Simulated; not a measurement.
# CoSe4SnCu2, PBE with spin-orbit coupling: a self-consistent calculation at fixed positions

Program: an electronic-structure code (development build), plane waves with its own PAW datasets. The cell matches entry 1533615 of the Crystallography Open Database, at 1.020 times its volume per atom.

## Input

Lengths are in Å, energies in eV and positions fractional. Keys for the starting density, mixing and convergence are left out.

```yaml
crystal:
  lattice:
    - [0.0, 5.704463, 0.0]
    - [5.704463, 0.0, 0.0]
    - [2.852231, 2.852231, -5.694096]
  atoms:
    - { symbol: Co, position: [0.0, 0.0, 0.0], spin: 3, spin_axis: [0.7707, -0.14865, 0.61961] }
    - { symbol: Se, position: [0.3702, 0.3702, 0.7384] }
    - { symbol: Se, position: [0.6298, 0.1086, 0.2616] }
    - { symbol: Se, position: [0.8914, 0.8914, 0.7384] }
    - { symbol: Se, position: [0.1086, 0.6298, 0.2616] }
    - { symbol: Sn, position: [0.5, 0.5, 0.0] }
    - { symbol: Cu, position: [0.75, 0.25, 0.5], spin: 1, spin_axis: [0.7707, -0.14865, 0.61961] }
    - { symbol: Cu, position: [0.25, 0.75, 0.5], spin: 1, spin_axis: [0.7707, -0.14865, 0.61961] }
kpoints:
  mp_grid: { grid: [4, 4, 3], shift: [0.0, 0.0, 0.5] }
magnetization:
  noncollinear: true
  spin_orbit: true
scf:
  occupations: { method: fermi_dirac }
hamiltonian:
  pseudopotentials: { kind: paw_fr }
  xc: pbe
basis:
  ecutwfc: 420
```

## Result

- Free energy: -46282.6036 eV per cell, -5785.3254 eV per atom (its zero depends on the PAW datasets)
- Energy extrapolated to zero smearing: -46282.5558 eV per cell
- Valence electrons: 133
- k-points at the start of the run: 48
- Spin: spinor wavefunctions
- Total spin moment of the cell: about (2.6, -0.5, 0.5) μB

Electrons near each atom are the smooth valence density's integral over a sphere (radii in Å: Co 1.39, Se 1.40, Sn 1.40, Cu 1.40). The spheres may overlap, only waves up to 11 Å⁻¹ are summed, and the values aren't ionic charges. The spin moments are the program's own, under a smooth weight round each atom that overlaps its neighbours', so an atom can show some of a neighbour's spin and they needn't add up to the total.

| Atom | Electrons | Spin moment (x, y, z), μB |
|---|---|---|
| Co 1 | 16.38 | 1.93, -0.38, 0.37 |
| Se 2 | 15.13 | 0.06, -0.01, 0.01 |
| Se 3 | 15.13 | 0.06, -0.01, 0.01 |
| Se 4 | 15.13 | 0.06, -0.01, 0.01 |
| Se 5 | 15.13 | 0.06, -0.01, 0.01 |
| Sn 6 | 12.29 | 0.01, 0.00, 0.00 |
| Cu 7 | 18.56 | 0.07, -0.01, 0.01 |
| Cu 8 | 18.56 | 0.07, -0.01, 0.01 |

Long-wave Fourier components of the smooth valence density, as its integral over the cell times exp(-iG·r), in electrons:

| h k l | d, Å | Re | Im |
|---|---|---|---|
| 0 0 1 | 5.694 | -12.0 | 0.00 |
| 0 1 0 | 5.100 | 6.43 | 0.00 |
| 1 0 0 | 5.100 | 6.43 | 0.00 |
| 0 1 1 | 5.100 | 6.43 | 0.00 |
| 1 0 1 | 5.100 | 6.43 | 0.00 |
| 1 -1 0 | 4.034 | -8.22 | 0.00 |
| 1 1 1 | 4.034 | -8.22 | 0.00 |
| 1 1 0 | 3.292 | 52.1 | 45.7 |
| 1 -1 1 | 3.292 | 52.1 | 45.7 |
| 1 -1 -1 | 3.292 | 52.1 | -45.7 |
| 1 1 2 | 3.292 | 52.1 | -45.7 |
| 0 1 -1 | 3.160 | 2.12 | 0.00 |
| 1 0 -1 | 3.160 | 2.12 | 0.00 |
| 0 1 2 | 3.160 | 2.12 | 0.00 |

This state isn't known to be the ground state.
